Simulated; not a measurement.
# Sb4S4Co4, r2SCAN with spin-orbit coupling: a self-consistent calculation at fixed positions

Program: an electronic-structure code (development build), plane waves with its own PAW datasets. The cell is a known structure type with other elements put in, then strained and with its atoms displaced. It was generated, and needn't be a real material.

## Input

Lengths are in Å, energies in eV and positions fractional. Keys for the starting density, mixing and convergence are left out.

```yaml
crystal:
  lattice:
    - [7.088645, -0.065557, 0.062748]
    - [-0.041407, 4.471771, -0.02124]
    - [0.067919, -0.036399, 7.696377]
  atoms:
    - { symbol: Sb, position: [0.278838, 0.237391, 0.417332] }
    - { symbol: Sb, position: [0.210093, 0.753805, 0.879509] }
    - { symbol: Sb, position: [0.780692, 0.209747, 0.098436] }
    - { symbol: Sb, position: [0.718216, 0.780415, 0.609395] }
    - { symbol: S, position: [0.997487, 0.239363, 0.691249] }
    - { symbol: S, position: [0.510168, 0.766189, 0.208894] }
    - { symbol: S, position: [0.487182, 0.270151, 0.790419] }
    - { symbol: S, position: [0.021844, 0.757507, 0.28762] }
    - { symbol: Co, position: [0.191366, 0.2576, 0.063642] }
    - { symbol: Co, position: [0.315328, 0.732052, 0.58945] }
    - { symbol: Co, position: [0.665531, 0.257867, 0.405489] }
    - { symbol: Co, position: [0.815556, 0.751725, 0.907071] }
kpoints:
  mp_grid: { grid: [3, 4, 3], shift: [0.0, 0.0, 0.5] }
magnetization:
  noncollinear: true
  spin_orbit: true
scf:
  occupations: { method: fermi_dirac }
hamiltonian:
  pseudopotentials: { kind: paw_fr }
  xc: r2scan
basis:
  ecutwfc: 500
```

## Result

- Free energy: -50087.0816 eV per cell, -4173.9235 eV per atom (its zero depends on the PAW datasets)
- Energy extrapolated to zero smearing: -50086.8615 eV per cell
- Valence electrons: 152
- k-points at the start of the run: 19
- Spin: spinor wavefunctions, with every site's spin moment under 0.01 μB

Electrons near each atom are the smooth valence density's integral over a sphere (radii in Å: Sb 1.40, S 1.32, Co 1.39). The spheres may overlap, only waves up to 11 Å⁻¹ are summed, and the values aren't ionic charges.

| Atom | Electrons |
|---|---|
| Sb 1 | 13.01 |
| Sb 2 | 13.12 |
| Sb 3 | 13.03 |
| Sb 4 | 13.02 |
| S 5 | 5.10 |
| S 6 | 5.05 |
| S 7 | 5.07 |
| S 8 | 5.04 |
| Co 9 | 16.23 |
| Co 10 | 16.57 |
| Co 11 | 16.34 |
| Co 12 | 16.46 |

Long-wave Fourier components of the smooth valence density, as the integral over the cell of the density times exp(-iG·r), in electrons:

| h k l | d, Å | Re | Im |
|---|---|---|---|
| 0 0 1 | 7.695 | -0.52 | 5.29 |
| 1 0 0 | 7.087 | -1.50 | -1.72 |
| 1 0 1 | 5.259 | 27.6 | 4.38 |
| 1 0 -1 | 5.168 | 21.4 | -0.53 |
| 0 1 0 | 4.471 | 3.69 | 0.26 |
| 0 1 -1 | 3.881 | 40.8 | 0.91 |
| 0 1 1 | 3.850 | -38.0 | -1.77 |
| 0 0 2 | 3.848 | 25.6 | 1.74 |
| 1 -1 0 | 3.813 | 2.55 | 2.58 |
| 1 1 0 | 3.750 | 0.07 | 7.61 |
| 2 0 0 | 3.543 | -58.8 | -3.14 |
| 1 -1 1 | 3.441 | 9.62 | 4.53 |
| 1 0 2 | 3.407 | -5.16 | -4.50 |
| 1 -1 -1 | 3.393 | 13.7 | -1.48 |

This state isn't known to be the ground state.
